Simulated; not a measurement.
# NiCa2N2, a composed functional: a self-consistent calculation at fixed positions

Program: an electronic-structure code (development build), plane waves with its own PAW datasets. The cell is strained, with displaced atoms. It was generated, and needn't be a real material.

## Input

Lengths are in Å, energies in eV and positions fractional. Keys for the starting density, mixing and convergence are left out.

```yaml
crystal:
  lattice:
    - [-0.042745, 3.55248, 0.005767]
    - [3.56998, -0.042745, 0.024308]
    - [1.722125, 1.745024, -5.998435]
  atoms:
    - { symbol: Ni, position: [0.035321, 0.979243, 0.002556], spin: 2.0 }
    - { symbol: Ca, position: [0.317095, 0.323606, 0.324948] }
    - { symbol: Ca, position: [0.63518, 0.637872, 0.716111] }
    - { symbol: "N", position: [0.177038, 0.155015, 0.736672] }
    - { symbol: "N", position: [0.865048, 0.840995, 0.302293] }
kpoints:
  mp_grid: { grid: [5, 5, 3], shift: [0, 0, 0] }
magnetization:
  spin_polarized: true
scf:
  occupations: { method: fermi_dirac, width: 0.0586 }
hamiltonian:
  pseudopotentials: { kind: paw }
  xc:
    exchange: hjs_pbesol
    correlation: pbesol
    exx: { coeff: 0.305, omega: 0.227 }
basis:
  ecutwfc: 420
```

## Result

- Free energy: -10185.0317 eV per cell, -2037.0063 eV per atom (its zero depends on the PAW datasets)
- Energy extrapolated to zero smearing: -10185.0317 eV per cell
- Valence electrons: 48
- k-points at the start of the run: 38
- Spin: collinear
- Total spin moment of the cell: about 2.0 μB

Electrons near each atom are the smooth valence density's integral over a sphere (radii in Å: Ni 1.38, Ca 1.40, N 1.02). The spheres may overlap, only waves up to 11 Å⁻¹ are summed, and the values aren't ionic charges. The spin moments are the program's own, from other spheres that don't overlap.

| Atom | Electrons | Spin moment, μB |
|---|---|---|
| Ni 1 | 18.76 | 1.24 |
| Ca 2 | 8.57 | 0.01 |
| Ca 3 | 8.59 | 0.02 |
| N 4 | 5.10 | 0.23 |
| N 5 | 4.86 | 0.23 |

Long-wave Fourier components of the smooth valence density, as its integral over the cell times exp(-iG·r), in electrons:

| h k l | d, Å | Re | Im |
|---|---|---|---|
| 0 0 1 | 6.013 | 9.10 | 0.65 |
| 0 1 0 | 3.434 | 11.7 | 1.10 |
| 1 0 0 | 3.409 | 11.6 | -4.73 |
| 0 1 1 | 3.409 | 12.2 | 1.09 |
| 1 0 1 | 3.403 | 11.6 | -4.92 |
| 0 0 2 | 3.006 | -1.31 | 3.46 |
| 0 1 -1 | 2.684 | 16.5 | 3.52 |
| 1 0 -1 | 2.663 | 16.2 | 0.16 |
| 1 0 2 | 2.654 | 17.0 | -2.27 |
| 0 1 2 | 2.648 | 17.1 | 1.16 |
| 1 -1 0 | 2.548 | 27.1 | -4.84 |
| 1 1 1 | 2.488 | 26.8 | -1.39 |
| 1 -1 1 | 2.353 | 6.87 | -3.56 |
| 1 -1 -1 | 2.340 | 6.82 | -4.35 |

This state isn't known to be the ground state.
